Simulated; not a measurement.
# NdIrAl4Sn2, r2SCAN: a self-consistent calculation at fixed positions

Program: an electronic-structure code (development build), plane waves with its own PAW datasets. The cell is a known structure type with other elements put in, at an estimated volume. It was generated, and needn't be a real material.

## Input

Lengths are in Å, energies in eV and positions fractional. Keys for the starting density, mixing and convergence are left out.

```yaml
crystal:
  lattice:
    - [4.341605, 0.0, 0.0]
    - [0.0, 4.341605, 0.0]
    - [0.0, 0.0, 8.560022]
  atoms:
    - { symbol: Nd, position: [0.0, 0.0, 0.5] }
    - { symbol: Ir, position: [0.0, 0.0, 0.0] }
    - { symbol: Al, position: [0.0, 0.5, 0.167] }
    - { symbol: Al, position: [0.5, 0.0, 0.167] }
    - { symbol: Al, position: [0.0, 0.5, 0.833] }
    - { symbol: Al, position: [0.5, 0.0, 0.833] }
    - { symbol: Sn, position: [0.5, 0.5, 0.3578] }
    - { symbol: Sn, position: [0.5, 0.5, 0.6422] }
kpoints:
  mp_grid: { grid: [4, 4, 2], shift: [0.0, 0.0, 0.5] }
magnetization:
  spin_polarized: false
scf:
  occupations: { method: fermi_dirac }
  lower_state_search: standard
hamiltonian:
  pseudopotentials: { kind: paw }
  xc: r2scan
basis:
  ecutwfc: 500
```

## Result

- Free energy: -33533.5891 eV per cell, -4191.6986 eV per atom (its zero depends on the PAW datasets)
- Energy extrapolated to zero smearing: -33533.3961 eV per cell
- Valence electrons: 71
- k-points at the start of the run: 16 (the crystal's symmetry wasn't imposed)
- Spin: not polarised

Electrons near each atom are the smooth valence density's integral over a sphere (radii in Å: Nd 1.40, Ir 1.40, Al 1.40, Sn 1.40). The spheres may overlap, only waves up to 11 Å⁻¹ are summed, and the values aren't ionic charges.

| Atom | Electrons |
|---|---|
| Nd 1 | 11.56 |
| Ir 2 | 16.19 |
| Al 3 | 2.15 |
| Al 4 | 2.16 |
| Al 5 | 2.15 |
| Al 6 | 2.16 |
| Sn 7 | 12.73 |
| Sn 8 | 12.73 |

Long-wave Fourier components of the smooth valence density, as its integral over the cell times exp(-iG·r), in electrons:

| h k l | d, Å | Re | Im |
|---|---|---|---|
| 0 0 1 | 8.560 | -7.85 | 0.00 |
| 0 1 0 | 4.342 | 1.47 | 0.00 |
| 1 0 0 | 4.342 | 1.48 | 0.00 |
| 0 0 2 | 4.280 | 15.2 | 0.00 |
| 0 1 1 | 3.872 | 16.2 | 0.00 |
| 0 1 -1 | 3.872 | 16.2 | 0.00 |
| 1 0 1 | 3.872 | 16.2 | 0.00 |
| 1 0 -1 | 3.872 | 16.2 | 0.00 |
| 1 1 0 | 3.070 | 31.4 | 0.00 |
| 1 -1 0 | 3.070 | 31.4 | 0.00 |
| 0 1 2 | 3.048 | 20.4 | 0.00 |
| 0 1 -2 | 3.048 | 20.4 | 0.00 |
| 1 0 2 | 3.048 | 20.4 | 0.00 |
| 1 0 -2 | 3.048 | 20.4 | 0.00 |

This state isn't known to be the ground state.
